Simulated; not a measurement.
# Ba2RhTeO6, PBE +U: a self-consistent calculation at fixed positions

Program: an electronic-structure code (development build), plane waves with its own PAW datasets. The cell is a known structure type with other elements put in, at an estimated volume. It was generated, and needn't be a real material.

## Input

Lengths are in Å, energies in eV and positions fractional. Keys for the starting density, mixing and convergence are left out.

```yaml
crystal:
  lattice:
    - [0.0, 4.084965, 4.084965]
    - [4.084965, 0.0, 4.084965]
    - [4.084965, 4.084965, 0.0]
  atoms:
    - { symbol: Ba, position: [0.25, 0.25, 0.25] }
    - { symbol: Ba, position: [0.75, 0.75, 0.75] }
    - { symbol: Rh, position: [0.0, 0.0, 0.0] }
    - { symbol: Te, position: [0.5, 0.5, 0.5] }
    - { symbol: O, position: [0.73545, 0.26455, 0.26455] }
    - { symbol: O, position: [0.26455, 0.73545, 0.26455] }
    - { symbol: O, position: [0.26455, 0.73545, 0.73545] }
    - { symbol: O, position: [0.73545, 0.26455, 0.73545] }
    - { symbol: O, position: [0.26455, 0.26455, 0.73545] }
    - { symbol: O, position: [0.73545, 0.73545, 0.26455] }
kpoints:
  mp_grid: { grid: [4, 4, 4], shift: [0.0, 0.0, 0.0] }
magnetization:
  spin_polarized: true
scf:
  occupations: { method: fermi_dirac, width: 0.0601 }
hamiltonian:
  pseudopotentials: { kind: paw }
  xc: pbe
  hubbard:
    projectors: all-electron-ortho-atomic
    sites: [{ species: Rh, l: d, u: 1.4, j: 0.79 }]
    double_counting: amf
basis:
  ecutwfc: 420
```

## Result

- Free energy: -28688.3494 eV per cell, -2868.8349 eV per atom (its zero depends on the PAW datasets)
- Energy extrapolated to zero smearing: -28688.3412 eV per cell
- Valence electrons: 89
- k-points at the start of the run: 8
- Spin: collinear, with every site's spin moment under 0.01 μB

Electrons near each atom are the smooth valence density's integral over a sphere (radii in Å: Ba 1.40, Rh 1.40, Te 1.40, O 0.95). The spheres may overlap, only waves up to 11 Å⁻¹ are summed, and the values aren't ionic charges.

| Atom | Electrons |
|---|---|
| Ba 1 | 7.41 |
| Ba 2 | 7.41 |
| Rh 3 | 16.13 |
| Te 4 | 15.42 |
| O 5 | 5.75 |
| O 6 | 5.75 |
| O 7 | 5.75 |
| O 8 | 5.75 |
| O 9 | 5.75 |
| O 10 | 5.75 |

Eigenvalues of the Hubbard occupation matrices (spin up; spin down):

- Rh 3 4d: 0.45 0.45 0.99 0.99 0.99; 0.45 0.45 0.99 0.99 0.99

Long-wave Fourier components of the smooth valence density, as its integral over the cell times exp(-iG·r), in electrons:

| h k l | d, Å | Re | Im |
|---|---|---|---|
| 0 0 1 | 4.717 | -1.41 | 0.00 |
| 0 1 0 | 4.717 | -1.41 | 0.00 |
| 1 0 0 | 4.717 | -1.41 | 0.00 |
| 1 1 1 | 4.717 | -1.41 | 0.00 |
| 0 1 1 | 4.085 | 24.0 | 0.00 |
| 1 0 1 | 4.085 | 24.0 | 0.00 |
| 1 1 0 | 4.085 | 24.0 | 0.00 |
| 0 1 -1 | 2.889 | 17.0 | 0.00 |
| 1 0 -1 | 2.889 | 17.0 | 0.00 |
| 1 1 2 | 2.889 | 17.0 | 0.00 |
| 1 2 1 | 2.889 | 17.0 | 0.00 |
| 1 -1 0 | 2.889 | 17.0 | 0.00 |
| 2 1 1 | 2.889 | 17.0 | 0.00 |
| 0 1 2 | 2.463 | 1.89 | 0.00 |

This state isn't known to be the ground state.
